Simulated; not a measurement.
# CeB2Co3, PBE +U: a self-consistent calculation at fixed positions

Program: an electronic-structure code (development build), plane waves with its own PAW datasets. The cell is a known structure type with other elements put in, at an estimated volume. It was generated, and needn't be a real material.

## Input

Lengths are in Å, energies in eV and positions fractional. Keys for the starting density, mixing and convergence are left out.

```yaml
crystal:
  lattice:
    - [5.17478031, 0.0, 0.0]
    - [-2.58739016, 4.48149137, 0.0]
    - [0.0, 0.0, 3.16706141]
  atoms:
    - { symbol: Ce, position: [0.0, 0.0, 0.0] }
    - { symbol: B, position: [0.3333, 0.6667, 0.0] }
    - { symbol: B, position: [0.6666, 0.3333, 0.0] }
    - { symbol: Co, position: [0.5, 0.0, 0.5] }
    - { symbol: Co, position: [0.5, 0.5, 0.5] }
    - { symbol: Co, position: [0.0, 0.5, 0.5] }
kpoints:
  mp_grid: { grid: [4, 4, 6], shift: [0.0, 0.0, 0.5] }
magnetization:
  spin_polarized: true
scf:
  occupations: { method: fermi_dirac }
hamiltonian:
  pseudopotentials: { kind: paw }
  xc: pbe
  hubbard:
    projectors: all-electron-ortho-atomic
    sites:
      - { species: Ce, l: f, u_eff: 2.9 }
      - { species: Co, l: d, u_eff: 2.69 }
basis:
  ecutwfc: 420
```

## Result

- Free energy: -22261.2111 eV per cell, -3710.2018 eV per atom (its zero depends on the PAW datasets)
- Energy extrapolated to zero smearing: -22261.1748 eV per cell
- Valence electrons: 69
- k-points at the start of the run: 48 (the crystal's symmetry wasn't imposed)
- Spin: collinear
- Total spin moment of the cell: about -0.3 μB

Electrons near each atom are the smooth valence density's integral over a sphere (radii in Å: Ce 1.40, B 1.15, Co 1.39). The spheres may overlap, only waves up to 11 Å⁻¹ are summed, and the values aren't ionic charges. The spin moments are the program's own, from other spheres that don't overlap.

| Atom | Electrons | Spin moment, μB |
|---|---|---|
| Ce 1 | 9.55 | -0.99 |
| B 2 | 2.80 | -0.03 |
| B 3 | 2.80 | -0.03 |
| Co 4 | 17.08 | -1.08 |
| Co 5 | 17.08 | 1.03 |
| Co 6 | 17.08 | 1.03 |

Long-wave Fourier components of the smooth valence density, as its integral over the cell times exp(-iG·r), in electrons:

| h k l | d, Å | Re | Im |
|---|---|---|---|
| 0 1 0 | 4.481 | -9.27 | 0.00 |
| 1 -1 0 | 4.481 | -9.26 | 0.00 |
| 1 0 0 | 4.481 | -9.26 | 0.00 |
| 0 0 1 | 3.167 | -30.9 | 0.00 |
| 1 -2 0 | 2.587 | -6.26 | 0.00 |
| 1 1 0 | 2.587 | -6.26 | 0.00 |
| 2 -1 0 | 2.587 | -6.22 | 0.00 |
| 0 1 1 | 2.586 | 14.0 | 0.00 |
| 0 1 -1 | 2.586 | 14.0 | 0.00 |
| 1 -1 1 | 2.586 | 14.0 | 0.00 |
| 1 -1 -1 | 2.586 | 14.0 | 0.00 |
| 1 0 1 | 2.586 | 14.0 | 0.00 |
| 1 0 -1 | 2.586 | 14.0 | 0.00 |
| 0 2 0 | 2.241 | 33.0 | 0.00 |

This state isn't known to be the ground state. An open f shell has many self-consistent states, and a run often ends in a higher one.
